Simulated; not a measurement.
# GeCu2S4Cd, PBE +U: a self-consistent calculation at fixed positions

Program: an electronic-structure code (development build), plane waves with its own PAW datasets. The cell is a known structure type with other elements put in, then strained and with its atoms displaced. It was generated, and needn't be a real material.

## Input

Lengths are in Å, energies in eV and positions fractional. Keys for the starting density, mixing and convergence are left out.

```yaml
crystal:
  lattice:
    - [-0.080218, 5.33433, 0.057114]
    - [5.28651, -0.080218, -0.019486]
    - [2.621881, 2.572144, -5.266728]
  atoms:
    - { symbol: Ge, position: [0.514623, 0.483086, 0.984381] }
    - { symbol: Cu, position: [0.269279, 0.726694, 0.501124] }
    - { symbol: Cu, position: [0.724833, 0.210368, 0.50728] }
    - { symbol: S, position: [0.414172, 0.381732, 0.763371] }
    - { symbol: S, position: [0.579476, 0.178182, 0.257209] }
    - { symbol: S, position: [0.858149, 0.854053, 0.7404] }
    - { symbol: S, position: [0.158208, 0.584956, 0.291445] }
    - { symbol: Cd, position: [0.983442, 0.980096, 0.027172] }
kpoints:
  mp_grid: { grid: [4, 4, 4], shift: [0.0, 0.5, 0.0] }
magnetization:
  spin_polarized: true
scf:
  occupations: { method: fermi_dirac }
hamiltonian:
  pseudopotentials: { kind: paw }
  xc: pbe
  hubbard:
    projectors: all-electron-ortho-atomic
    sites:
      - { species: Cu, l: d, u_eff: 1.85 }
      - { species: S, l: p, u_eff: 0.0 }
    v: [{ species: [Cu, S], l: [d, p], v: 1.37, r_cut: 2.439 }]
basis:
  ecutwfc: 420
```

## Result

- Free energy: -29408.8671 eV per cell, -3676.1084 eV per atom (its zero depends on the PAW datasets)
- Energy extrapolated to zero smearing: -29408.8671 eV per cell
- Valence electrons: 96
- k-points at the start of the run: 32
- Spin: collinear, with every site's spin moment under 0.01 μB

Electrons near each atom are the smooth valence density's integral over a sphere (radii in Å: Ge 1.40, Cu 1.40, S 1.32, Cd 1.40). The spheres may overlap, only waves up to 11 Å⁻¹ are summed, and the values aren't ionic charges.

| Atom | Electrons |
|---|---|
| Ge 1 | 14.05 |
| Cu 2 | 18.97 |
| Cu 3 | 18.95 |
| S 4 | 5.79 |
| S 5 | 5.82 |
| S 6 | 5.54 |
| S 7 | 5.58 |
| Cd 8 | 18.78 |

Long-wave Fourier components of the smooth valence density, as the integral over the cell of the density times exp(-iG·r), in electrons:

| h k l | d, Å | Re | Im |
|---|---|---|---|
| 0 0 1 | 5.285 | -6.79 | -0.78 |
| 1 0 0 | 4.801 | -2.13 | 2.30 |
| 0 1 1 | 4.739 | 2.40 | -2.96 |
| 1 0 1 | 4.721 | 5.50 | -0.25 |
| 0 1 0 | 4.714 | 4.25 | 0.04 |
| 1 -1 0 | 3.811 | -4.49 | 1.91 |
| 1 1 1 | 3.698 | -4.68 | -4.65 |
| 1 -1 -1 | 3.121 | 52.8 | -15.9 |
| 1 -1 1 | 3.062 | 52.7 | 0.15 |
| 1 1 0 | 3.044 | 51.2 | 20.1 |
| 1 1 2 | 3.016 | 49.4 | -4.66 |
| 1 0 -1 | 2.968 | 9.09 | 5.59 |
| 0 1 2 | 2.941 | 5.52 | -6.29 |
| 0 1 -1 | 2.922 | 2.86 | 2.16 |

This state isn't known to be the ground state.
